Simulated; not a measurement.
# Na4Hg2Si2O8, r2SCAN: a self-consistent calculation at fixed positions

Program: an electronic-structure code (development build), plane waves with its own PAW datasets. The cell is a known structure type with other elements put in, at an estimated volume. It was generated, and needn't be a real material.

## Input

Lengths are in Å, energies in eV and positions fractional. Keys for the starting density, mixing and convergence are left out.

```yaml
crystal:
  lattice:
    - [7.323475, 0.0, 0.0]
    - [0.0, 5.675172, 0.0]
    - [-0.009546, 0.0, 5.466515]
  atoms:
    - { symbol: Na, position: [0.746, 0.695, 0.997] }
    - { symbol: Na, position: [0.246, 0.305, 0.497] }
    - { symbol: Na, position: [0.505, 0.177, 0.997] }
    - { symbol: Na, position: [0.005, 0.823, 0.497] }
    - { symbol: Hg, position: [0.003, 0.192, 0.999] }
    - { symbol: Hg, position: [0.503, 0.808, 0.499] }
    - { symbol: Si, position: [0.245, 0.688, 0.0] }
    - { symbol: Si, position: [0.745, 0.312, 0.5] }
    - { symbol: O, position: [0.724, 0.601, 0.435] }
    - { symbol: O, position: [0.224, 0.399, 0.935] }
    - { symbol: O, position: [0.556, 0.154, 0.437] }
    - { symbol: O, position: [0.056, 0.846, 0.937] }
    - { symbol: O, position: [0.935, 0.221, 0.359] }
    - { symbol: O, position: [0.435, 0.779, 0.859] }
    - { symbol: O, position: [0.286, 0.689, 0.302] }
    - { symbol: O, position: [0.786, 0.311, 0.802] }
kpoints:
  mp_grid: { grid: [3, 3, 4], shift: [0.5, 0.5, 0.0] }
magnetization:
  spin_polarized: false
scf:
  occupations: { method: fermi_dirac }
  lower_state_search: "off"
hamiltonian:
  pseudopotentials: { kind: paw }
  xc: r2scan
basis:
  ecutwfc: 500
```

## Result

- Free energy: -39444.4250 eV per cell, -2465.2766 eV per atom (its zero depends on the PAW datasets)
- Energy extrapolated to zero smearing: -39444.4250 eV per cell
- Valence electrons: 132
- k-points at the start of the run: 14
- Spin: not polarised

Electrons near each atom are the smooth valence density's integral over a sphere (radii in Å: Na 1.40, Hg 1.40, Si 1.40, O 0.95). The spheres may overlap, only waves up to 11 Å⁻¹ are summed, and the values aren't ionic charges.

| Atom | Electrons |
|---|---|
| Na 1 | 8.27 |
| Na 2 | 8.27 |
| Na 3 | 8.29 |
| Na 4 | 8.29 |
| Hg 5 | 19.10 |
| Hg 6 | 19.10 |
| Si 7 | 6.41 |
| Si 8 | 6.41 |
| O 9 | 5.84 |
| O 10 | 5.84 |
| O 11 | 5.83 |
| O 12 | 5.83 |
| O 13 | 5.84 |
| O 14 | 5.84 |
| O 15 | 5.84 |
| O 16 | 5.84 |

Long-wave Fourier components of the smooth valence density, as its integral over the cell times exp(-iG·r), in electrons:

| h k l | d, Å | Re | Im |
|---|---|---|---|
| 0 1 0 | 5.675 | 6.94 | 0.00 |
| 1 1 0 | 4.486 | 0.11 | -21.0 |
| 1 -1 0 | 4.486 | -0.11 | 21.0 |
| 1 0 -1 | 4.384 | 22.8 | -0.63 |
| 1 0 1 | 4.377 | 20.2 | -2.37 |
| 0 1 1 | 3.937 | 0.61 | -18.6 |
| 0 1 -1 | 3.937 | -0.61 | -18.6 |
| 2 0 0 | 3.662 | 21.8 | -0.80 |
| 1 1 -1 | 3.470 | 4.39 | 0.62 |
| 1 -1 -1 | 3.470 | 4.39 | 0.62 |
| 1 1 1 | 3.466 | 7.84 | -0.60 |
| 1 -1 1 | 3.466 | 7.84 | -0.60 |
| 2 1 0 | 3.077 | 35.9 | -1.78 |
| 2 -1 0 | 3.077 | 35.9 | -1.78 |

This state isn't known to be the ground state.
